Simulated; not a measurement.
# Te2Cu3Cl2O6, a composed functional: a self-consistent calculation at fixed positions

Program: an electronic-structure code (development build), plane waves with its own PAW datasets. The cell is a known structure type with other elements put in, at an estimated volume. It was generated, and needn't be a real material.

## Input

Lengths are in Å, energies in eV and positions fractional. Keys for the starting density, mixing and convergence are left out.

```yaml
crystal:
  lattice:
    - [4.634725, 3.225158, 0.0]
    - [4.634725, -3.225158, 0.0]
    - [2.721285, 0.0, -7.38112]
  atoms:
    - { symbol: Te, position: [0.84244, 0.84244, 0.73715] }
    - { symbol: Te, position: [0.15756, 0.15756, 0.26285] }
    - { symbol: Cu, position: [0.0, 0.0, 0.0] }
    - { symbol: Cu, position: [0.43034, 0.43034, 0.82039] }
    - { symbol: Cu, position: [0.56966, 0.56966, 0.17961] }
    - { symbol: Cl, position: [0.28908, 0.28908, 0.62983] }
    - { symbol: Cl, position: [0.71092, 0.71092, 0.37017] }
    - { symbol: O, position: [0.72895, 0.11095, 0.8494] }
    - { symbol: O, position: [0.88905, 0.27105, 0.1506] }
    - { symbol: O, position: [0.27105, 0.88905, 0.1506] }
    - { symbol: O, position: [0.11095, 0.72895, 0.8494] }
    - { symbol: O, position: [0.3508, 0.3508, 0.1343] }
    - { symbol: O, position: [0.6492, 0.6492, 0.8657] }
kpoints:
  mp_grid: { grid: [4, 4, 3], shift: [0.0, 0.0, 0.0] }
magnetization:
  spin_polarized: false
scf:
  occupations: { method: tetrahedron }
  lower_state_search: "off"
hamiltonian:
  pseudopotentials: { kind: paw }
  xc: { exchange: r2scan, correlation: pbe }
basis:
  ecutwfc: 500
```

## Result

- Free energy: -39453.5918 eV per cell, -3034.8917 eV per atom (its zero depends on the PAW datasets)
- Valence electrons: 139
- k-points at the start of the run: 17
- Spin: not polarised

Electrons near each atom are the smooth valence density's integral over a sphere (radii in Å: Te 1.40, Cu 1.40, Cl 1.28, O 0.95). The spheres may overlap, only waves up to 11 Å⁻¹ are summed, and the values aren't ionic charges.

| Atom | Electrons |
|---|---|
| Te 1 | 15.44 |
| Te 2 | 15.44 |
| Cu 3 | 18.61 |
| Cu 4 | 18.43 |
| Cu 5 | 18.43 |
| Cl 6 | 6.21 |
| Cl 7 | 6.21 |
| O 8 | 5.85 |
| O 9 | 5.85 |
| O 10 | 5.85 |
| O 11 | 5.85 |
| O 12 | 5.87 |
| O 13 | 5.87 |

Long-wave Fourier components of the smooth valence density, as its integral over the cell times exp(-iG·r), in electrons:

| h k l | d, Å | Re | Im |
|---|---|---|---|
| 0 0 1 | 7.381 | 43.5 | 0.00 |
| 0 1 0 | 5.181 | -2.16 | 0.00 |
| 1 0 0 | 5.181 | -2.16 | 0.00 |
| 0 1 1 | 4.723 | -5.39 | 0.00 |
| 1 0 1 | 4.723 | -5.39 | 0.00 |
| 1 1 1 | 4.486 | -18.0 | 0.00 |
| 1 1 0 | 4.349 | 27.1 | 0.00 |
| 0 1 -1 | 3.881 | 12.4 | 0.00 |
| 1 0 -1 | 3.881 | 12.4 | 0.00 |
| 0 0 2 | 3.691 | -33.2 | 0.00 |
| 1 1 2 | 3.467 | -8.85 | 0.00 |
| 0 1 2 | 3.350 | 14.5 | 0.00 |
| 1 0 2 | 3.350 | 14.5 | 0.00 |
| 1 1 -1 | 3.283 | 80.1 | 0.00 |

This state isn't known to be the ground state.
